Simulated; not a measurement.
# K3Au3Sb, r2SCAN: a self-consistent calculation at fixed positions

Program: an electronic-structure code (development build), plane waves with its own PAW datasets. The cell is a crystal's, with a point defect. It was generated, and needn't be a real material.

## Input

Lengths are in Å, energies in eV and positions fractional. Keys for the starting density, mixing and convergence are left out.

```yaml
crystal:
  lattice:
    - [6.208431, -0.020488, 0.109054]
    - [-3.121959, 5.332803, -0.16412]
    - [-2.983916, 1.63797, 7.129181]
  atoms:
    - { symbol: K, position: [0.492112, 0.449883, 0.516655] }
    - { symbol: Au, position: [0.520855, 0.007405, 0.01019] }
    - { symbol: Au, position: [0.985097, 0.490457, 0.969619] }
    - { symbol: Au, position: [0.551324, 0.529863, 0.021684] }
    - { symbol: Sb, position: [0.240355, 0.754299, 0.713349] }
    - { symbol: K, position: [0.133755, 0.903068, 0.266217] }
    - { symbol: K, position: [0.914794, 0.081065, 0.715097] }
kpoints:
  mp_grid: { grid: [4, 4, 3], shift: [0.0, 0.5, 0.0] }
magnetization:
  spin_polarized: false
scf:
  occupations: { method: fermi_dirac, width: 0.0272 }
  lower_state_search: "off"
hamiltonian:
  pseudopotentials: { kind: paw }
  xc: r2scan
basis:
  ecutwfc: 500
```

## Result

- Free energy: -50618.5573 eV per cell, -7231.2225 eV per atom (its zero depends on the PAW datasets)
- Energy extrapolated to zero smearing: -50618.5532 eV per cell
- Valence electrons: 99
- k-points at the start of the run: 24
- Spin: not polarised

Electrons near each atom are the smooth valence density's integral over a sphere (radii in Å: K 1.40, Au 1.40, Sb 1.40). The spheres may overlap, only waves up to 11 Å⁻¹ are summed, and the values aren't ionic charges.

| Atom | Electrons |
|---|---|
| K 1 | 7.81 |
| Au 2 | 17.72 |
| Au 3 | 17.79 |
| Au 4 | 17.70 |
| Sb 5 | 13.19 |
| K 6 | 7.84 |
| K 7 | 7.83 |

Long-wave Fourier components of the smooth valence density, as its integral over the cell times exp(-iG·r), in electrons:

| h k l | d, Å | Re | Im |
|---|---|---|---|
| 0 0 1 | 7.212 | 38.5 | 13.7 |
| 0 1 0 | 5.215 | -10.2 | 12.1 |
| 1 0 0 | 5.203 | -10.7 | -5.53 |
| 1 -1 -1 | 5.154 | -8.96 | 12.9 |
| 1 -1 0 | 4.913 | -17.0 | -5.18 |
| 1 0 -1 | 4.776 | -13.9 | 4.13 |
| 0 1 1 | 4.698 | -14.1 | -1.15 |
| 0 1 -1 | 3.872 | -6.12 | 2.51 |
| 1 0 1 | 3.821 | -5.65 | 16.5 |
| 1 -1 -2 | 3.719 | -4.21 | 4.00 |
| 0 0 2 | 3.606 | 24.3 | -7.60 |
| 1 -1 1 | 3.457 | -26.2 | -10.2 |
| 1 0 -2 | 3.348 | -24.6 | 7.10 |
| 0 1 2 | 3.292 | -22.0 | -12.9 |

This state isn't known to be the ground state.
